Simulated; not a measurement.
# Fe6Ge6Mg, r2SCAN: a self-consistent calculation at fixed positions

Program: an electronic-structure code (development build), plane waves with its own PAW datasets. The cell is strained, with displaced atoms. It was generated, and needn't be a real material.

## Input

Lengths are in Å, energies in eV and positions fractional. Keys for the starting density, mixing and convergence are left out.

```yaml
crystal:
  lattice:
    - [2.399358, 4.247274, -0.033989]
    - [-2.525638, 4.320182, -0.091286]
    - [0.090971, -0.114836, 7.829086]
  atoms:
    - { symbol: Fe, position: [0.468565, 0.501919, 0.23905] }
    - { symbol: Fe, position: [0.556404, 0.980724, 0.262192] }
    - { symbol: Fe, position: [0.987335, 0.512341, 0.245939] }
    - { symbol: Fe, position: [0.99225, 0.495673, 0.736241] }
    - { symbol: Fe, position: [0.528585, 0.01903, 0.730675] }
    - { symbol: Fe, position: [0.464505, 0.492105, 0.774158] }
    - { symbol: Ge, position: [0.371491, 0.318116, 0.995114] }
    - { symbol: Ge, position: [0.705593, 0.66268, 0.006234] }
    - { symbol: Mg, position: [0.9533, 0.018494, 0.031206] }
    - { symbol: Ge, position: [0.970813, 0.990716, 0.323354] }
    - { symbol: Ge, position: [0.983018, 0.981024, 0.664309] }
    - { symbol: Ge, position: [0.385381, 0.336992, 0.493589] }
    - { symbol: Ge, position: [0.619664, 0.727223, 0.481159] }
kpoints:
  mp_grid: { grid: [4, 4, 3], shift: [0.5, 0.5, 0.0] }
magnetization:
  spin_polarized: false
scf:
  occupations: { method: fermi_dirac }
  lower_state_search: "off"
hamiltonian:
  pseudopotentials: { kind: paw }
  xc: r2scan
basis:
  ecutwfc: 500
```

## Result

- Free energy: -54652.1823 eV per cell, -4204.0140 eV per atom (its zero depends on the PAW datasets)
- Energy extrapolated to zero smearing: -54651.9160 eV per cell
- Valence electrons: 190
- k-points at the start of the run: 24
- Spin: not polarised

Electrons near each atom are the smooth valence density's integral over a sphere (radii in Å: Fe 1.40, Ge 1.40, Mg 1.40). The spheres may overlap, only waves up to 11 Å⁻¹ are summed, and the values aren't ionic charges.

| Atom | Electrons |
|---|---|
| Fe 1 | 16.50 |
| Fe 2 | 16.95 |
| Fe 3 | 16.48 |
| Fe 4 | 16.17 |
| Fe 5 | 16.51 |
| Fe 6 | 16.48 |
| Ge 7 | 13.69 |
| Ge 8 | 13.46 |
| Mg 9 | 9.29 |
| Ge 10 | 13.59 |
| Ge 11 | 13.31 |
| Ge 12 | 13.52 |
| Ge 13 | 13.60 |

Long-wave Fourier components of the smooth valence density, as the integral over the cell of the density times exp(-iG·r), in electrons:

| h k l | d, Å | Re | Im |
|---|---|---|---|
| 0 0 1 | 7.825 | -3.92 | -4.76 |
| 0 1 0 | 4.322 | -14.5 | 2.16 |
| 1 1 0 | 4.281 | -16.9 | 23.0 |
| 1 0 0 | 4.215 | -22.8 | 11.8 |
| 0 0 2 | 3.913 | -37.8 | -2.62 |
| 0 1 -1 | 3.840 | -16.6 | -2.43 |
| 1 1 -1 | 3.802 | 1.71 | 0.22 |
| 0 1 1 | 3.729 | -4.34 | -5.18 |
| 1 0 1 | 3.719 | 6.75 | 0.90 |
| 1 1 1 | 3.711 | -1.55 | -1.55 |
| 1 0 -1 | 3.703 | -3.92 | 2.83 |
| 0 1 -2 | 2.951 | 3.89 | 2.96 |
| 1 1 -2 | 2.930 | 1.71 | -8.35 |
| 1 0 2 | 2.875 | -5.67 | -9.18 |

This state isn't known to be the ground state. Spin polarisation was switched off, and a magnetic state may lie much lower.
